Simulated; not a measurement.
# TmN, PBE +U with spin-orbit coupling: a self-consistent calculation at fixed positions

Program: an electronic-structure code (development build), plane waves with its own PAW datasets. The cell is a known structure type with other elements put in, at an estimated volume. It was generated, and needn't be a real material.

## Input

Lengths are in Å, energies in eV and positions fractional. Keys for the starting density, mixing and convergence are left out.

```yaml
crystal:
  lattice:
    - [0.0, 2.4074121, 2.4074121]
    - [2.4074121, 0.0, 2.4074121]
    - [2.4074121, 2.4074121, 0.0]
  atoms:
    - { symbol: Tm, position: [0.0, 0.0, 0.0] }
    - { symbol: "N", position: [0.5, 0.5, 0.5] }
kpoints:
  mp_grid: { grid: [6, 6, 6], shift: [0.0, 0.0, 0.0] }
magnetization:
  noncollinear: true
  spin_orbit: true
scf:
  occupations: { method: fermi_dirac, width: 0.0307 }
hamiltonian:
  pseudopotentials: { kind: paw_fr }
  xc: pbe
  hubbard:
    projectors: all-electron-ortho-atomic
    sites: [{ species: Tm, l: f, u_eff: 4.91 }]
basis:
  ecutwfc: 420
```

## Result

- Free energy: -13312.2381 eV per cell, -6656.1190 eV per atom (its zero depends on the PAW datasets)
- Energy extrapolated to zero smearing: -13312.2377 eV per cell
- Valence electrons: 28
- k-points at the start of the run: 112 (the crystal's symmetry wasn't imposed)
- Spin: spinor wavefunctions, with every site's spin moment under 0.01 μB

Electrons near each atom are the smooth valence density's integral over a sphere (radii in Å: Tm 1.40, N 1.02). The spheres may overlap, only waves up to 11 Å⁻¹ are summed, and the values aren't ionic charges.

| Atom | Electrons |
|---|---|
| Tm 1 | 20.89 |
| N 2 | 4.84 |

Eigenvalues of the Hubbard occupation matrices (spin and orbital together):

- Tm 1 4f: 0.04 0.04 1.00 1.00 1.00 1.00 1.00 1.00 1.00 1.00 1.00 1.00 1.00 1.00

Long-wave Fourier components of the smooth valence density, as its integral over the cell times exp(-iG·r), in electrons:

| h k l | d, Å | Re | Im |
|---|---|---|---|
| 0 0 1 | 2.780 | 11.6 | 0.00 |
| 0 1 0 | 2.780 | 11.6 | 0.00 |
| 1 0 0 | 2.780 | 11.6 | 0.00 |
| 1 1 1 | 2.780 | 11.6 | 0.00 |
| 0 1 1 | 2.407 | 16.3 | 0.00 |
| 1 0 1 | 2.407 | 16.3 | 0.00 |
| 1 1 0 | 2.407 | 16.3 | 0.00 |
| 0 1 -1 | 1.702 | 10.9 | 0.00 |
| 1 0 -1 | 1.702 | 10.9 | 0.00 |
| 1 1 2 | 1.702 | 10.9 | 0.00 |
| 1 -1 0 | 1.702 | 10.9 | 0.00 |
| 1 2 1 | 1.702 | 10.9 | 0.00 |
| 2 1 1 | 1.702 | 10.9 | 0.00 |
| 0 1 2 | 1.452 | 6.75 | 0.00 |

A later search on this cell and these settings reached a state 445 meV per atom lower, so the state above isn't the ground state. An open f shell has many self-consistent states, and a run often ends in a higher one.
